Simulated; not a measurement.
# Cr2O2Br2, r2SCAN: a self-consistent calculation at fixed positions

Program: an electronic-structure code (development build), plane waves with its own PAW datasets. The cell is strained, with displaced atoms. It was generated, and needn't be a real material.

## Input

Lengths are in Å, energies in eV and positions fractional. Keys for the starting density, mixing and convergence are left out.

```yaml
crystal:
  lattice:
    - [3.926851, -0.000728, -0.000103]
    - [-0.000609, 3.234123, -0.028303]
    - [-0.000223, -0.073211, 8.504131]
  atoms:
    - { symbol: Cr, position: [0.200559, 0.302685, 0.126076], spin: 3.0 }
    - { symbol: Cr, position: [0.758905, 0.772459, 0.93112], spin: 3.0 }
    - { symbol: O, position: [0.228884, 0.730371, 0.980121] }
    - { symbol: O, position: [0.755838, 0.270984, 0.013431] }
    - { symbol: Br, position: [0.206453, 0.793522, 0.374074] }
    - { symbol: Br, position: [0.732935, 0.272056, 0.689347] }
kpoints:
  mp_grid: { grid: [5, 6, 2], shift: [0.0, 0.0, 0.5] }
magnetization:
  spin_polarized: true
  magnetic_field: -358.47
scf:
  occupations: { method: fermi_dirac }
hamiltonian:
  pseudopotentials: { kind: paw }
  xc: r2scan
basis:
  ecutwfc: 500
```

## Result

- Free energy: -13491.4338 eV per cell, -2248.5723 eV per atom (its zero depends on the PAW datasets)
- Energy extrapolated to zero smearing: -13491.4184 eV per cell
- Valence electrons: 54
- k-points at the start of the run: 30
- Spin: collinear
- Total spin moment of the cell: about -6.0 μB

Electrons near each atom are the smooth valence density's integral over a sphere (radii in Å: Cr 1.40, O 0.95, Br 1.40). The spheres may overlap, only waves up to 11 Å⁻¹ are summed, and the values aren't ionic charges. The spin moments are the program's own, from other spheres that don't overlap.

| Atom | Electrons | Spin moment, μB |
|---|---|---|
| Cr 1 | 13.43 | -2.56 |
| Cr 2 | 14.57 | -2.08 |
| O 3 | 5.79 | -0.03 |
| O 4 | 5.93 | 0.01 |
| Br 5 | 6.08 | 0.03 |
| Br 6 | 6.10 | 0.05 |

Long-wave Fourier components of the smooth valence density, as its integral over the cell times exp(-iG·r), in electrons:

| h k l | d, Å | Re | Im |
|---|---|---|---|
| 0 0 1 | 8.503 | 25.8 | -2.17 |
| 0 0 2 | 4.252 | 13.8 | -0.76 |
| 1 0 0 | 3.927 | 5.45 | 0.59 |
| 1 0 -1 | 3.565 | 19.2 | 6.59 |
| 1 0 1 | 3.565 | -13.2 | 0.54 |
| 0 1 0 | 3.234 | -2.58 | 0.34 |
| 0 1 -1 | 3.040 | 3.84 | -0.46 |
| 0 1 1 | 3.005 | -8.84 | 3.02 |
| 1 0 -2 | 2.885 | 10.6 | 5.65 |
| 1 0 2 | 2.885 | -8.22 | 2.86 |
| 0 0 3 | 2.834 | 8.53 | -0.06 |
| 0 1 -2 | 2.596 | 19.3 | 2.50 |
| 0 1 2 | 2.553 | -19.1 | 11.0 |
| 1 -1 0 | 2.497 | 3.46 | 3.81 |

This state isn't known to be the ground state.
